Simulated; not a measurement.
# W4Ag2, HSE06: a self-consistent calculation at fixed positions

Program: an electronic-structure code (development build), plane waves with its own PAW datasets. The cell is a known structure type with other elements put in, at an estimated volume. It was generated, and needn't be a real material.

## Input

Lengths are in Å, energies in eV and positions fractional. Keys for the starting density, mixing and convergence are left out.

```yaml
crystal:
  lattice:
    - [0.0, 3.741304, 3.741304]
    - [3.741304, 0.0, 3.741304]
    - [3.741304, 3.741304, 0.0]
  atoms:
    - { symbol: W, position: [0.625, 0.625, 0.625] }
    - { symbol: W, position: [0.125, 0.625, 0.625] }
    - { symbol: W, position: [0.625, 0.625, 0.125] }
    - { symbol: W, position: [0.625, 0.125, 0.625] }
    - { symbol: Ag, position: [0.0, 0.0, 0.0] }
    - { symbol: Ag, position: [0.25, 0.25, 0.25] }
kpoints:
  mp_grid: { grid: [3, 3, 3], shift: [0, 0, 0] }
magnetization:
  spin_polarized: false
scf:
  occupations: { method: gaussian, width: 0.0124 }
hamiltonian:
  pseudopotentials: { kind: paw }
  xc: hse06
basis:
  ecutwfc: 420
```

## Result

The hybrid ran on the mesh above. Its free energy and density were then corrected to a 4×4×4 mesh, by adding the change that a PBE run showed between the two meshes.

- Free energy: -56724.9487 eV per cell, -9454.1581 eV per atom (its zero depends on the PAW datasets)
- Valence electrons: 94
- k-points at the start of the run: 4
- Spin: not polarised

Electrons near each atom are the smooth valence density's integral over a sphere (radii in Å: W 1.40, Ag 1.40). The spheres may overlap, only waves up to 11 Å⁻¹ are summed, and the values aren't ionic charges.

| Atom | Electrons |
|---|---|
| W 1 | 12.67 |
| W 2 | 12.67 |
| W 3 | 12.67 |
| W 4 | 12.67 |
| Ag 5 | 18.09 |
| Ag 6 | 18.09 |

Long-wave Fourier components of the smooth valence density, as its integral over the cell times exp(-iG·r), in electrons:

| h k l | d, Å | Re | Im |
|---|---|---|---|
| 0 0 1 | 4.320 | 1.18 | -1.18 |
| 0 1 0 | 4.320 | 1.18 | -1.18 |
| 1 0 0 | 4.320 | 1.18 | -1.18 |
| 1 1 1 | 4.320 | 1.18 | 1.18 |
| 0 1 -1 | 2.646 | 23.1 | 0.00 |
| 1 0 -1 | 2.646 | 23.1 | 0.00 |
| 1 1 2 | 2.646 | 23.1 | 0.00 |
| 1 2 1 | 2.646 | 23.1 | 0.00 |
| 1 -1 0 | 2.646 | 23.1 | 0.00 |
| 2 1 1 | 2.646 | 23.1 | 0.00 |
| 1 1 -1 | 2.256 | 16.4 | -16.4 |
| 1 2 0 | 2.256 | 16.4 | 16.4 |
| 2 1 0 | 2.256 | 16.4 | 16.4 |
| 2 2 1 | 2.256 | 16.4 | -16.4 |

This state isn't known to be the ground state.
